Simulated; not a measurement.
# SnLiCeTbCo2Ge2, PBE: a self-consistent calculation at fixed positions

Program: an electronic-structure code (development build), plane waves with its own PAW datasets. The cell is a stack of two films. It was generated, and needn't be a real material.

## Input

Lengths are in Å, energies in eV and positions fractional. Keys for the starting density, mixing and convergence are left out.

```yaml
crystal:
  lattice:
    - [5.362632, -0.091082, 0.033233]
    - [-1.946727, -3.889678, -0.033787]
    - [0.052543, 0.043854, 8.232971]
  atoms:
    - { symbol: Sn, position: [0.038908, 0.616184, 0.402886] }
    - { symbol: Li, position: [0.046077, 0.628171, 0.059133] }
    - { symbol: Ce, position: [0.382857, 0.29747, 0.177261] }
    - { symbol: Tb, position: [0.714037, 0.610146, 0.761881] }
    - { symbol: Co, position: [0.136931, 0.33114, 0.885829] }
    - { symbol: Co, position: [0.297122, 0.900138, 0.646709] }
    - { symbol: Ge, position: [0.342832, 0.932647, 0.936142] }
    - { symbol: Ge, position: [0.09336, 0.319841, 0.589378] }
kpoints:
  mp_grid: { grid: [4, 5, 3], shift: [0.0, 0.0, 0.5] }
magnetization:
  spin_polarized: false
scf:
  occupations: { method: fermi_dirac }
hamiltonian:
  pseudopotentials: { kind: paw }
  xc: pbe
basis:
  ecutwfc: 420
```

## Result

- Free energy: -41582.2761 eV per cell, -5197.7845 eV per atom (its zero depends on the PAW datasets)
- Energy extrapolated to zero smearing: -41581.7066 eV per cell
- Valence electrons: 110
- k-points at the start of the run: 31
- Spin: not polarised

Electrons near each atom are the smooth valence density's integral over a sphere (radii in Å: Sn 1.40, Li 1.40, Ce 1.40, Tb 1.40, Co 1.39, Ge 1.40). The spheres may overlap, only waves up to 11 Å⁻¹ are summed, and the values aren't ionic charges.

| Atom | Electrons |
|---|---|
| Sn 1 | 12.73 |
| Li 2 | 3.97 |
| Ce 3 | 9.47 |
| Tb 4 | 16.87 |
| Co 5 | 16.78 |
| Co 6 | 16.79 |
| Ge 7 | 13.52 |
| Ge 8 | 13.50 |

Long-wave Fourier components of the smooth valence density, as its integral over the cell times exp(-iG·r), in electrons:

| h k l | d, Å | Re | Im |
|---|---|---|---|
| 0 0 1 | 8.232 | 1.37 | 35.6 |
| 1 0 0 | 4.836 | 12.5 | -36.3 |
| 1 0 1 | 4.182 | -7.41 | -2.74 |
| 1 0 -1 | 4.158 | -18.2 | -3.36 |
| 0 0 2 | 4.116 | -2.12 | 3.11 |
| 1 -1 0 | 4.010 | -8.33 | -7.85 |
| 0 1 0 | 3.922 | -11.4 | 1.18 |
| 1 -1 1 | 3.629 | 5.83 | 4.21 |
| 1 -1 -1 | 3.582 | 11.5 | -1.73 |
| 0 1 -1 | 3.556 | 8.29 | -9.09 |
| 0 1 1 | 3.526 | -0.43 | -5.60 |
| 1 0 2 | 3.145 | 6.80 | -7.51 |
| 1 0 -2 | 3.124 | 15.0 | -26.4 |
| 1 -1 2 | 2.897 | -21.0 | 10.1 |

This state isn't known to be the ground state.
